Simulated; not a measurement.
# PdO2Ag2, ωPBEh: a self-consistent calculation at fixed positions

Program: an electronic-structure code (development build), plane waves with its own PAW datasets. The cell is strained, with displaced atoms. It was generated, and needn't be a real material.

## Input

Lengths are in Å, energies in eV and positions fractional. Keys for the starting density, mixing and convergence are left out.

```yaml
crystal:
  lattice:
    - [0.07041, 2.886097, 0.105042]
    - [4.423302, 0.106626, 0.047998]
    - [2.19471, 1.323545, -4.860912]
  atoms:
    - { symbol: Pd, position: [0.016224, 0.026493, 0.004849], spin: 1.0 }
    - { symbol: O, position: [0.406091, 0.871949, 0.243531] }
    - { symbol: O, position: [0.670792, 0.138145, 0.720997] }
    - { symbol: Ag, position: [0.328605, 0.372906, 0.264279] }
    - { symbol: Ag, position: [0.681376, 0.622163, 0.726965] }
kpoints:
  mp_grid: { grid: [4, 3, 2], shift: [0, 0, 0] }
magnetization:
  spin_polarized: true
scf:
  occupations: { method: cold, width: 0.1504 }
hamiltonian:
  pseudopotentials: { kind: paw }
  xc: wpbeh
basis:
  ecutwfc: 420
```

## Result

The hybrid ran on the mesh above. Its free energy and density were then corrected to a 6×5×4 mesh, by adding the change that a PBE run showed between the two meshes.

- Free energy: -23285.3417 eV per cell, -4657.0683 eV per atom (its zero depends on the PAW datasets)
- Valence electrons: 68
- k-points at the start of the run: 14
- Spin: collinear, with every site's spin moment under 0.01 μB

Electrons near each atom are the smooth valence density's integral over a sphere (radii in Å: Pd 1.40, O 0.95, Ag 1.40). The spheres may overlap, only waves up to 11 Å⁻¹ are summed, and the values aren't ionic charges.

| Atom | Electrons |
|---|---|
| Pd 1 | 18.27 |
| O 2 | 5.82 |
| O 3 | 5.71 |
| Ag 4 | 18.14 |
| Ag 5 | 18.13 |

Long-wave Fourier components of the smooth valence density, as its integral over the cell times exp(-iG·r), in electrons:

| h k l | d, Å | Re | Im |
|---|---|---|---|
| 0 0 1 | 4.927 | 10.5 | -0.63 |
| 0 1 0 | 4.061 | -0.75 | -2.88 |
| 0 1 1 | 4.004 | 2.10 | -2.93 |
| 1 0 0 | 2.817 | -5.37 | 0.57 |
| 1 0 1 | 2.712 | -14.6 | -0.57 |
| 0 1 -1 | 2.660 | 21.9 | -0.73 |
| 0 1 2 | 2.613 | 23.1 | -2.12 |
| 1 1 1 | 2.466 | 22.8 | -1.39 |
| 0 0 2 | 2.464 | -18.5 | -3.43 |
| 1 -1 0 | 2.361 | 21.5 | 1.24 |
| 1 1 0 | 2.270 | 3.03 | -2.48 |
| 1 0 -1 | 2.245 | 32.2 | -3.60 |
| 0 2 1 | 2.209 | 33.7 | -1.49 |
| 1 -1 -1 | 2.170 | 0.75 | 1.24 |

This state isn't known to be the ground state.
